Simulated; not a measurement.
# S2LuK, r2SCAN: a self-consistent calculation at fixed positions

Program: an electronic-structure code (development build), plane waves with its own PAW datasets. The cell is a known structure type with other elements put in, then strained and with its atoms displaced. It was generated, and needn't be a real material.

## Input

Lengths are in Å, energies in eV and positions fractional. Keys for the starting density, mixing and convergence are left out.

```yaml
crystal:
  lattice:
    - [3.860565, 0.00777, 0.025424]
    - [-1.923553, 3.372296, 0.050958]
    - [0.043975, -2.110645, 7.414056]
  atoms:
    - { symbol: S, position: [0.288711, 0.510079, 0.707421] }
    - { symbol: S, position: [0.725832, 0.481434, 0.298219] }
    - { symbol: Lu, position: [0.54123, 0.03714, 0.48181] }
    - { symbol: K, position: [0.997681, 0.023795, 0.993461] }
kpoints:
  mp_grid: { grid: [5, 6, 3], shift: [0.5, 0.0, 0.0] }
magnetization:
  spin_polarized: false
scf:
  occupations: { method: fermi_dirac }
  lower_state_search: "off"
hamiltonian:
  pseudopotentials: { kind: paw }
  xc: r2scan
basis:
  ecutwfc: 500
```

## Result

- Free energy: -18105.6372 eV per cell, -4526.4093 eV per atom (its zero depends on the PAW datasets)
- Energy extrapolated to zero smearing: -18105.6372 eV per cell
- Valence electrons: 46
- k-points at the start of the run: 46
- Spin: not polarised

Electrons near each atom are the smooth valence density's integral over a sphere (radii in Å: S 1.32, Lu 1.40, K 1.40). The spheres may overlap, only waves up to 11 Å⁻¹ are summed, and the values aren't ionic charges.

| Atom | Electrons |
|---|---|
| S 1 | 5.39 |
| S 2 | 5.56 |
| Lu 3 | 22.93 |
| K 4 | 7.87 |

Long-wave Fourier components of the smooth valence density, as its integral over the cell times exp(-iG·r), in electrons:

| h k l | d, Å | Re | Im |
|---|---|---|---|
| 0 0 1 | 7.452 | -18.0 | -2.18 |
| 0 0 2 | 3.726 | 18.3 | 5.03 |
| 1 0 0 | 3.334 | -13.3 | 4.82 |
| 0 1 -1 | 3.318 | -9.21 | 5.23 |
| 1 -1 0 | 3.312 | -12.0 | 1.30 |
| 0 1 0 | 3.264 | 16.7 | -5.18 |
| 1 -1 1 | 3.199 | 17.1 | 3.22 |
| 1 0 -1 | 3.188 | 16.6 | -6.51 |
| 1 0 1 | 2.916 | 26.9 | -2.49 |
| 1 -1 -1 | 2.880 | 26.1 | -1.99 |
| 0 1 -2 | 2.842 | 23.3 | -8.20 |
| 0 1 1 | 2.744 | -10.7 | 1.48 |
| 1 -1 2 | 2.669 | -9.37 | -2.34 |
| 1 0 -2 | 2.646 | -6.68 | 7.14 |

This state isn't known to be the ground state.
